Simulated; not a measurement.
# RhLa2In4, a composed functional: a self-consistent calculation at fixed positions

Program: an electronic-structure code (development build), plane waves with its own PAW datasets. The cell is a crystal's, with a point defect. It was generated, and needn't be a real material.

## Input

Lengths are in Å, energies in eV and positions fractional. Keys for the starting density, mixing and convergence are left out.

```yaml
crystal:
  lattice:
    - [4.545595, 0.024628, -0.080696]
    - [2.244617, -5.424728, -0.194218]
    - [0.143153, -0.238554, -7.991756]
  atoms:
    - { symbol: Rh, position: [0.791483, 0.419323, 0.75373] }
    - { symbol: La, position: [0.073612, 0.873065, 0.753403] }
    - { symbol: La, position: [0.951643, 0.124339, 0.251284] }
    - { symbol: In, position: [0.343878, 0.30535, 0.944744] }
    - { symbol: In, position: [0.637238, 0.706107, 0.452101] }
    - { symbol: In, position: [0.652899, 0.702153, 0.053093] }
    - { symbol: In, position: [0.358296, 0.299357, 0.550416] }
kpoints:
  mp_grid: { grid: [4, 4, 3], shift: [0.0, 0.5, 0.0] }
magnetization:
  spin_polarized: false
scf:
  occupations: { method: fermi_dirac }
  lower_state_search: "off"
hamiltonian:
  pseudopotentials: { kind: paw }
  xc: { exchange: rpw86, correlation: lda }
basis:
  ecutwfc: 420
```

## Result

- Free energy: -42051.1008 eV per cell, -6007.3001 eV per atom (its zero depends on the PAW datasets)
- Energy extrapolated to zero smearing: -42050.9972 eV per cell
- Valence electrons: 91
- k-points at the start of the run: 24
- Spin: not polarised

Electrons near each atom are the smooth valence density's integral over a sphere (radii in Å: Rh 1.40, La 1.40, In 1.40). The spheres may overlap, only waves up to 11 Å⁻¹ are summed, and the values aren't ionic charges.

| Atom | Electrons |
|---|---|
| Rh 1 | 16.27 |
| La 2 | 8.24 |
| La 3 | 8.19 |
| In 4 | 11.58 |
| In 5 | 11.54 |
| In 6 | 11.52 |
| In 7 | 11.55 |

Long-wave Fourier components of the smooth valence density, as its integral over the cell times exp(-iG·r), in electrons:

| h k l | d, Å | Re | Im |
|---|---|---|---|
| 0 0 1 | 7.978 | 0.26 | 16.2 |
| 0 1 0 | 5.430 | -15.1 | -6.79 |
| 0 1 1 | 4.616 | 8.62 | -12.6 |
| 0 1 -1 | 4.372 | -10.1 | 12.3 |
| 1 0 0 | 4.210 | -8.27 | 11.7 |
| 1 1 0 | 4.173 | -7.58 | -13.5 |
| 0 0 2 | 3.989 | 4.95 | 0.93 |
| 1 1 1 | 3.785 | -2.07 | 3.32 |
| 1 0 1 | 3.740 | 2.54 | 3.26 |
| 1 0 -1 | 3.707 | 0.58 | -2.69 |
| 1 1 -1 | 3.616 | 0.60 | -3.47 |
| 0 1 2 | 3.308 | -3.38 | 5.65 |
| 0 1 -2 | 3.129 | -4.57 | 6.07 |
| 1 1 2 | 2.967 | -23.5 | 11.2 |

This state isn't known to be the ground state.
